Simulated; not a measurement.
# Ba2I2Sb2F2, r2SCAN: a self-consistent calculation at fixed positions

Program: an electronic-structure code (development build), plane waves with its own PAW datasets. The cell is a known structure type with other elements put in, then strained and with its atoms displaced. It was generated, and needn't be a real material.

## Input

Lengths are in Å, energies in eV and positions fractional. Keys for the starting density, mixing and convergence are left out.

```yaml
crystal:
  lattice:
    - [4.927911, 0.072551, 0.10447]
    - [0.072551, 5.011363, -0.031044]
    - [0.222208, -0.06603, 10.470725]
  atoms:
    - { symbol: Ba, position: [0.251022, 0.248799, 0.351975] }
    - { symbol: Ba, position: [0.734358, 0.746564, 0.641545] }
    - { symbol: I, position: [0.257584, 0.752115, 0.995399] }
    - { symbol: I, position: [0.758448, 0.250184, 0.004157] }
    - { symbol: Sb, position: [0.249793, 0.251051, 0.816935] }
    - { symbol: Sb, position: [0.749649, 0.745023, 0.185429] }
    - { symbol: F, position: [0.251963, 0.751571, 0.49885] }
    - { symbol: F, position: [0.754166, 0.253983, 0.500648] }
kpoints:
  mp_grid: { grid: [4, 4, 2], shift: [0.0, 0.5, 0.5] }
magnetization:
  spin_polarized: false
scf:
  occupations: { method: fermi_dirac }
  lower_state_search: "off"
hamiltonian:
  pseudopotentials: { kind: paw }
  xc: r2scan
basis:
  ecutwfc: 500
```

## Result

- Free energy: -41607.5667 eV per cell, -5200.9458 eV per atom (its zero depends on the PAW datasets)
- Energy extrapolated to zero smearing: -41607.4364 eV per cell
- Valence electrons: 98
- k-points at the start of the run: 16
- Spin: not polarised

Electrons near each atom are the smooth valence density's integral over a sphere (radii in Å: Ba 1.40, I 1.40, Sb 1.40, F 0.96). The spheres may overlap, only waves up to 11 Å⁻¹ are summed, and the values aren't ionic charges.

| Atom | Electrons |
|---|---|
| Ba 1 | 7.26 |
| Ba 2 | 7.26 |
| I 3 | 15.07 |
| I 4 | 15.07 |
| Sb 5 | 12.97 |
| Sb 6 | 12.97 |
| F 7 | 6.68 |
| F 8 | 6.68 |

Long-wave Fourier components of the smooth valence density, as its integral over the cell times exp(-iG·r), in electrons:

| h k l | d, Å | Re | Im |
|---|---|---|---|
| 0 0 1 | 10.463 | 19.0 | -0.29 |
| 0 0 2 | 5.231 | 21.2 | 0.24 |
| 0 1 0 | 5.009 | -0.50 | 0.01 |
| 1 0 0 | 4.923 | -0.48 | -0.03 |
| 0 1 -1 | 4.542 | -11.3 | -0.48 |
| 1 0 1 | 4.530 | 13.0 | -0.72 |
| 0 1 1 | 4.495 | 11.6 | -0.19 |
| 1 0 -1 | 4.383 | -12.3 | 0.07 |
| 1 0 2 | 3.664 | 25.6 | 0.49 |
| 0 1 -2 | 3.643 | -22.1 | -0.17 |
| 0 1 2 | 3.594 | 22.5 | 0.44 |
| 1 1 0 | 3.564 | 6.20 | -2.61 |
| 1 0 -2 | 3.511 | -24.2 | -0.20 |
| 0 0 3 | 3.488 | -0.14 | 0.97 |

This state isn't known to be the ground state.
